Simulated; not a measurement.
# F2, LDA: a self-consistent calculation at fixed positions

Program: an electronic-structure code (development build), plane waves with its own PAW datasets. The system is an isolated atom, molecule or cluster in a periodic box.

## Input

Lengths are in Å, energies in eV and positions fractional. Keys for the starting density, mixing and convergence are left out.

```yaml
crystal:
  lattice:
    - [8.746884, 0.0, 0.0]
    - [0.0, 8.505258, 0.0]
    - [0.0, 0.0, 9.083793]
  atoms:
    - { symbol: F, position: [0.529776572, 0.509876337, 0.451449322], spin: 2.0 }
    - { symbol: F, position: [0.470223428, 0.490123663, 0.548550678] }
kpoints:
  mp_grid: { grid: [1, 1, 1], shift: [0.0, 0.0, 0.0] }
magnetization:
  spin_polarized: true
scf:
  occupations: { method: fermi_dirac }
hamiltonian:
  pseudopotentials: { kind: paw }
  xc: lda
basis:
  ecutwfc: 420
```

## Result

- Free energy: -1576.2959 eV per cell, -788.1479 eV per atom (its zero depends on the PAW datasets)
- Energy extrapolated to zero smearing: -1576.2959 eV per cell
- Valence electrons: 14
- k-points at the start of the run: 1
- Spin: collinear, with every site's spin moment under 0.01 μB

Electrons near each atom are the smooth valence density's integral over a sphere (radii in Å: F 0.96). The spheres may overlap, only waves up to 11 Å⁻¹ are summed, and the values aren't ionic charges.

| Atom | Electrons |
|---|---|
| F 1 | 8.03 |
| F 2 | 8.03 |

Long-wave Fourier components of the smooth valence density, as its integral over the cell times exp(-iG·r), in electrons:

| h k l | d, Å | Re | Im |
|---|---|---|---|
| 0 0 1 | 9.084 | -12.9 | 0.00 |
| 1 0 0 | 8.747 | -13.3 | 0.00 |
| 0 1 0 | 8.505 | -13.5 | 0.00 |
| 1 0 1 | 6.301 | 13.0 | 0.00 |
| 1 0 -1 | 6.301 | 11.5 | 0.00 |
| 0 1 1 | 6.209 | 12.7 | 0.00 |
| 0 1 -1 | 6.209 | 12.2 | 0.00 |
| 1 1 0 | 6.098 | 12.6 | 0.00 |
| 1 -1 0 | 6.098 | 12.9 | 0.00 |
| 1 1 1 | 5.063 | -12.6 | 0.00 |
| 1 1 -1 | 5.063 | -10.7 | 0.00 |
| 1 -1 1 | 5.063 | -12.4 | 0.00 |
| 1 -1 -1 | 5.063 | -11.4 | 0.00 |
| 0 0 2 | 4.542 | 10.0 | 0.00 |

This state isn't known to be the ground state.
